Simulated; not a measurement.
# P16Ba12, r2SCAN: a self-consistent calculation at fixed positions

Program: an electronic-structure code (development build), plane waves with its own PAW datasets. The cell is strained, with displaced atoms. It was generated, and needn't be a real material.

## Input

Lengths are in Å, energies in eV and positions fractional. Keys for the starting density, mixing and convergence are left out.

```yaml
crystal:
  lattice:
    - [-7.371399, -0.008351, 3.045772]
    - [7.389009, 0.000706, 9.179841]
    - [0.01231, 9.052576, 3.050736]
  atoms:
    - { symbol: P, position: [0.527567, 0.222325, 0.851653] }
    - { symbol: P, position: [0.027104, 0.728873, 0.841803] }
    - { symbol: P, position: [0.993629, 0.29618, 0.160468] }
    - { symbol: P, position: [0.498371, 0.796197, 0.152693] }
    - { symbol: P, position: [0.199452, 0.003211, 0.350619] }
    - { symbol: P, position: [0.683956, 0.495221, 0.351178] }
    - { symbol: P, position: [0.071594, 0.269742, 0.661508] }
    - { symbol: P, position: [0.573553, 0.776512, 0.649549] }
    - { symbol: P, position: [0.256429, 0.414578, 0.001154] }
    - { symbol: P, position: [0.75209, 0.910187, 0.003689] }
    - { symbol: P, position: [0.496648, 0.335864, 0.999584] }
    - { symbol: P, position: [0.975187, 0.831975, 0.999924] }
    - { symbol: P, position: [0.104976, 0.456142, 0.514122] }
    - { symbol: P, position: [0.616359, 0.962588, 0.493767] }
    - { symbol: P, position: [0.384249, 0.041285, 0.495246] }
    - { symbol: P, position: [0.879274, 0.534605, 0.493562] }
    - { symbol: Ba, position: [0.592343, 0.083415, 0.168172] }
    - { symbol: Ba, position: [0.096526, 0.582153, 0.171084] }
    - { symbol: Ba, position: [0.913802, 0.418692, 0.836496] }
    - { symbol: Ba, position: [0.41305, 0.916631, 0.831881] }
    - { symbol: Ba, position: [0.457041, 0.466119, 0.666667] }
    - { symbol: Ba, position: [0.949965, 0.96386, 0.665011] }
    - { symbol: Ba, position: [0.293206, 0.282643, 0.343075] }
    - { symbol: Ba, position: [0.78751, 0.780125, 0.344139] }
    - { symbol: Ba, position: [0.116406, 0.126097, 0.99906] }
    - { symbol: Ba, position: [0.613058, 0.619297, 0.006637] }
    - { symbol: Ba, position: [0.747609, 0.246605, 0.497244] }
    - { symbol: Ba, position: [0.251318, 0.747932, 0.498873] }
kpoints:
  mp_grid: { grid: [3, 2, 2], shift: [0.5, 0.0, 0.5] }
magnetization:
  spin_polarized: false
scf:
  occupations: { method: fermi_dirac }
  lower_state_search: "off"
hamiltonian:
  pseudopotentials: { kind: paw }
  xc: r2scan
basis:
  ecutwfc: 500
```

## Result

- Free energy: -83752.3709 eV per cell, -2991.1561 eV per atom (its zero depends on the PAW datasets)
- Energy extrapolated to zero smearing: -83752.3651 eV per cell
- Valence electrons: 200
- k-points at the start of the run: 6
- Spin: not polarised

Electrons near each atom are the smooth valence density's integral over a sphere (radii in Å: P 1.39, Ba 1.40). The spheres may overlap, only waves up to 11 Å⁻¹ are summed, and the values aren't ionic charges.

| Atom | Electrons |
|---|---|
| P 1 | 4.57 |
| P 2 | 4.56 |
| P 3 | 4.55 |
| P 4 | 4.65 |
| P 5 | 4.64 |
| P 6 | 4.59 |
| P 7 | 4.59 |
| P 8 | 4.61 |
| P 9 | 4.63 |
| P 10 | 4.79 |
| P 11 | 4.66 |
| P 12 | 4.73 |
| P 13 | 4.75 |
| P 14 | 4.72 |
| P 15 | 4.77 |
| P 16 | 4.75 |
| Ba 17 | 7.40 |
| Ba 18 | 7.39 |
| Ba 19 | 7.40 |
| Ba 20 | 7.40 |
| Ba 21 | 7.39 |
| Ba 22 | 7.40 |
| Ba 23 | 7.40 |
| Ba 24 | 7.40 |
| Ba 25 | 7.39 |
| Ba 26 | 7.40 |
| Ba 27 | 7.40 |
| Ba 28 | 7.40 |

Long-wave Fourier components of the smooth valence density, as the integral over the cell of the density times exp(-iG·r), in electrons:

| h k l | d, Å | Re | Im |
|---|---|---|---|
| 0 1 0 | 10.794 | -0.23 | -0.53 |
| 0 0 1 | 9.055 | -1.43 | -0.30 |
| 0 1 1 | 8.250 | -0.69 | -0.01 |
| 1 0 0 | 7.490 | -1.22 | 1.05 |
| 1 -1 0 | 7.376 | 0.09 | 2.21 |
| 1 0 1 | 6.457 | 0.47 | 1.22 |
| 0 1 -1 | 6.101 | -0.33 | -0.33 |
| 1 -1 -1 | 5.723 | 11.2 | 0.95 |
| 1 -1 1 | 5.714 | 10.5 | 1.30 |
| 0 2 0 | 5.397 | -0.29 | 14.5 |
| 0 2 1 | 5.395 | -17.8 | 2.01 |
| 1 1 0 | 5.389 | -15.7 | -0.86 |
| 1 1 1 | 5.383 | 1.23 | 16.9 |
| 1 0 -1 | 5.266 | -0.35 | -1.17 |

This state isn't known to be the ground state.
